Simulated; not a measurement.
# La4Ni4O12, PBE +U: a self-consistent calculation at fixed positions

Program: an electronic-structure code (development build), plane waves with its own PAW datasets. The cell matches entry 2104129 of the Crystallography Open Database, at 0.966 times its volume per atom.

## Input

Lengths are in Å, energies in eV and positions fractional. Keys for the starting density, mixing and convergence are left out.

```yaml
crystal:
  lattice:
    - [2.69676294, 1.55697641, 4.33082502]
    - [-5.39352587, 3.11395282, 8.66165004]
    - [0.0, -3.11395282, 4.33082502]
  atoms:
    - { symbol: La, position: [0.25, 0.125, 0.25] }
    - { symbol: La, position: [0.25, 0.625, 0.25] }
    - { symbol: La, position: [0.75, 0.375, 0.75] }
    - { symbol: La, position: [0.75, 0.875, 0.75] }
    - { symbol: Ni, position: [0.0, 0.0, 0.0] }
    - { symbol: Ni, position: [0.0, 0.5, 0.0] }
    - { symbol: Ni, position: [0.5, 0.25, 0.5] }
    - { symbol: Ni, position: [0.5, 0.75, 0.5] }
    - { symbol: O, position: [0.8001, 0.34995, 0.25] }
    - { symbol: O, position: [0.8001, 0.84995, 0.25] }
    - { symbol: O, position: [0.25, 0.40005, 0.6999] }
    - { symbol: O, position: [0.25, 0.90005, 0.6999] }
    - { symbol: O, position: [0.6999, 0.125, 0.8001] }
    - { symbol: O, position: [0.6999, 0.625, 0.8001] }
    - { symbol: O, position: [0.1999, 0.15005, 0.75] }
    - { symbol: O, position: [0.1999, 0.65005, 0.75] }
    - { symbol: O, position: [0.75, 0.09995, 0.3001] }
    - { symbol: O, position: [0.75, 0.59995, 0.3001] }
    - { symbol: O, position: [0.3001, 0.375, 0.1999] }
    - { symbol: O, position: [0.3001, 0.875, 0.1999] }
kpoints:
  mp_grid: { grid: [4, 2, 4], shift: [0.0, 0.5, 0.0] }
magnetization:
  spin_polarized: true
scf:
  occupations: { method: fermi_dirac }
hamiltonian:
  pseudopotentials: { kind: paw }
  xc: pbe
  hubbard:
    projectors: all-electron-ortho-atomic
    sites: [{ species: Ni, l: d, u_eff: 2.96 }]
basis:
  ecutwfc: 420
```

## Result

- Free energy: -55176.2214 eV per cell, -2758.8111 eV per atom (its zero depends on the PAW datasets)
- Energy extrapolated to zero smearing: -55176.1762 eV per cell
- Valence electrons: 188
- k-points at the start of the run: 10
- Spin: collinear
- Total spin moment of the cell: about 4.0 μB

Electrons near each atom are the smooth valence density's integral over a sphere (radii in Å: La 1.40, Ni 1.38, O 0.95). The spheres may overlap, only waves up to 11 Å⁻¹ are summed, and the values aren't ionic charges. The spin moments are the program's own, from other spheres that don't overlap.

| Atom | Electrons | Spin moment, μB |
|---|---|---|
| La 1 | 8.27 | 0.00 |
| La 2 | 8.27 | 0.00 |
| La 3 | 8.27 | 0.00 |
| La 4 | 8.27 | 0.00 |
| Ni 5 | 18.74 | 1.01 |
| Ni 6 | 18.74 | 1.01 |
| Ni 7 | 18.74 | 1.01 |
| Ni 8 | 18.74 | 1.01 |
| O 9 | 5.71 | -0.02 |
| O 10 | 5.71 | -0.02 |
| O 11 | 5.71 | -0.02 |
| O 12 | 5.71 | -0.02 |
| O 13 | 5.71 | -0.02 |
| O 14 | 5.71 | -0.02 |
| O 15 | 5.71 | -0.02 |
| O 16 | 5.71 | -0.02 |
| O 17 | 5.71 | -0.02 |
| O 18 | 5.71 | -0.02 |
| O 19 | 5.71 | -0.02 |
| O 20 | 5.71 | -0.02 |

Long-wave Fourier components of the smooth valence density, as its integral over the cell times exp(-iG·r), in electrons:

| h k l | d, Å | Re | Im |
|---|---|---|---|
| 1 0 1 | 3.792 | 54.6 | 0.00 |
| 0 2 1 | 3.792 | 54.6 | 0.00 |
| 1 2 0 | 3.792 | 54.6 | 0.00 |
| 1 -2 0 | 2.697 | 45.8 | 0.00 |
| 0 2 -1 | 2.697 | 45.8 | 0.00 |
| 1 0 -1 | 2.697 | 45.8 | 0.00 |
| 1 4 1 | 2.667 | 48.5 | 0.00 |
| 1 2 2 | 2.667 | 48.5 | 0.00 |
| 2 2 1 | 2.667 | 48.5 | 0.00 |
| 1 0 2 | 2.289 | -17.4 | 0.00 |
| 2 0 1 | 2.289 | 17.4 | 0.00 |
| 0 4 1 | 2.289 | -17.4 | 0.00 |
| 1 4 0 | 2.289 | 17.4 | 0.00 |
| 0 2 2 | 2.289 | 17.4 | 0.00 |

This state isn't known to be the ground state.
